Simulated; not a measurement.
# As2Ca4, a composed functional: a self-consistent calculation at fixed positions

Program: an electronic-structure code (development build), plane waves with its own PAW datasets. The cell is a known structure type with other elements put in, at an estimated volume. It was generated, and needn't be a real material.

## Input

Lengths are in Å, energies in eV and positions fractional. Keys for the starting density, mixing and convergence are left out.

```yaml
crystal:
  lattice:
    - [0.0, 4.515616, 0.0]
    - [4.515616, 0.0, 0.0]
    - [2.257808, 2.257808, -7.890293]
  atoms:
    - { symbol: As, position: [0.1322, 0.1322, 0.7356] }
    - { symbol: Ca, position: [0.658, 0.658, 0.684] }
    - { symbol: Ca, position: [0.3238, 0.3238, 0.3524] }
    - { symbol: Ca, position: [0.5, 0.0, 0.0] }
    - { symbol: Ca, position: [0.0, 0.5, 0.0] }
    - { symbol: As, position: [0.8549, 0.8549, 0.2902] }
kpoints:
  mp_grid: { grid: [4, 4, 3], shift: [0.0, 0.0, 0.0] }
magnetization:
  spin_polarized: false
scf:
  occupations: { method: fermi_dirac }
  lower_state_search: "off"
hamiltonian:
  pseudopotentials: { kind: paw }
  xc: { exchange: b88, correlation: lyp }
basis:
  ecutwfc: 420
```

## Result

- Free energy: -17029.8877 eV per cell, -2838.3146 eV per atom (its zero depends on the PAW datasets)
- Energy extrapolated to zero smearing: -17029.8709 eV per cell
- Valence electrons: 70
- k-points at the start of the run: 17
- Spin: not polarised

Electrons near each atom are the smooth valence density's integral over a sphere (radii in Å: As 1.40, Ca 1.40). The spheres may overlap, only waves up to 11 Å⁻¹ are summed, and the values aren't ionic charges.

| Atom | Electrons |
|---|---|
| As 1 | 14.15 |
| Ca 2 | 8.44 |
| Ca 3 | 8.40 |
| Ca 4 | 8.57 |
| Ca 5 | 8.57 |
| As 6 | 14.08 |

Long-wave Fourier components of the smooth valence density, as its integral over the cell times exp(-iG·r), in electrons:

| h k l | d, Å | Re | Im |
|---|---|---|---|
| 0 0 1 | 7.890 | 4.20 | 1.39 |
| 0 1 0 | 4.341 | 8.62 | 0.25 |
| 0 1 1 | 4.341 | 8.62 | -0.25 |
| 1 0 0 | 4.341 | 8.62 | 0.25 |
| 1 0 1 | 4.341 | 8.62 | -0.25 |
| 0 0 2 | 3.945 | -14.8 | 5.17 |
| 0 1 2 | 3.426 | -6.89 | 0.19 |
| 0 1 -1 | 3.426 | -6.89 | -0.19 |
| 1 0 2 | 3.426 | -6.89 | 0.19 |
| 1 0 -1 | 3.426 | -6.89 | -0.19 |
| 1 1 1 | 3.193 | 21.3 | 0.00 |
| 1 -1 0 | 3.193 | 21.3 | 0.00 |
| 1 1 0 | 2.960 | -19.9 | -0.95 |
| 1 1 2 | 2.960 | -19.9 | 0.95 |

This state isn't known to be the ground state.
